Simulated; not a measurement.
# S4Nb2Na, a composed functional: a self-consistent calculation at fixed positions

Program: an electronic-structure code (development build), plane waves with its own PAW datasets. The cell is a crystal's, with a point defect. It was generated, and needn't be a real material.

## Input

Lengths are in Å, energies in eV and positions fractional. Keys for the starting density, mixing and convergence are left out.

```yaml
crystal:
  lattice:
    - [1.713006, 2.974638, -0.009094]
    - [-1.717148, 2.97703, -0.012681]
    - [0.015472, -0.054231, 14.698146]
  atoms:
    - { symbol: S, position: [0.436113, 0.310692, 0.136103] }
    - { symbol: S, position: [0.574758, 0.653164, 0.638992] }
    - { symbol: S, position: [0.33753, 0.313666, 0.393145] }
    - { symbol: S, position: [0.686019, 0.686358, 0.860948] }
    - { symbol: Nb, position: [0.992232, 0.892187, 0.246974] }
    - { symbol: Nb, position: [0.937645, 0.025819, 0.763639] }
    - { symbol: Na, position: [0.018898, 0.946005, 0.982868] }
kpoints:
  mp_grid: { grid: [4, 4, 1], shift: [0, 0, 0] }
magnetization:
  spin_polarized: false
scf:
  occupations: { method: fermi_dirac }
hamiltonian:
  pseudopotentials: { kind: paw }
  xc:
    exchange: pbe
    correlation: pbe
    exx: [{ coeff: 0.244, omega: 0.79 }, { coeff: 0.067 }]
total_charge: 2
basis:
  ecutwfc: 420
```

## Result

The hybrid ran on the mesh above. Its free energy and density were then corrected to a 6×6×2 mesh, by adding the change that a PBE run showed between the two meshes.

- Free energy: -14224.2538 eV per cell, -2032.0363 eV per atom (its zero depends on the PAW datasets)
- Valence electrons: 57
- k-points at the start of the run: 10
- Spin: not polarised

Electrons near each atom are the smooth valence density's integral over a sphere (radii in Å: S 1.32, Nb 1.40, Na 1.40). The spheres may overlap, only waves up to 11 Å⁻¹ are summed, and the values aren't ionic charges.

| Atom | Electrons |
|---|---|
| S 1 | 5.32 |
| S 2 | 4.94 |
| S 3 | 4.73 |
| S 4 | 5.55 |
| Nb 5 | 10.87 |
| Nb 6 | 11.11 |
| Na 7 | 8.32 |

Long-wave Fourier components of the smooth valence density, as its integral over the cell times exp(-iG·r), in electrons:

| h k l | d, Å | Re | Im |
|---|---|---|---|
| 0 0 1 | 14.698 | 9.27 | 1.83 |
| 0 0 2 | 7.349 | -15.7 | 3.16 |
| 0 0 3 | 4.899 | 2.37 | 0.83 |
| 0 0 4 | 3.675 | 9.27 | 3.30 |
| 1 1 0 | 2.976 | 14.9 | 7.61 |
| 0 1 0 | 2.974 | 13.5 | 5.11 |
| 1 0 0 | 2.970 | 12.4 | 2.55 |
| 0 0 5 | 2.940 | 10.0 | 1.13 |
| 1 1 -1 | 2.921 | -2.30 | 0.19 |
| 0 1 -1 | 2.918 | 8.77 | 1.09 |
| 1 1 1 | 2.912 | 15.8 | 4.14 |
| 1 0 -1 | 2.912 | 14.0 | 0.85 |
| 0 1 1 | 2.912 | 5.59 | 4.11 |
| 1 0 1 | 2.910 | 0.68 | 1.53 |

This state isn't known to be the ground state.
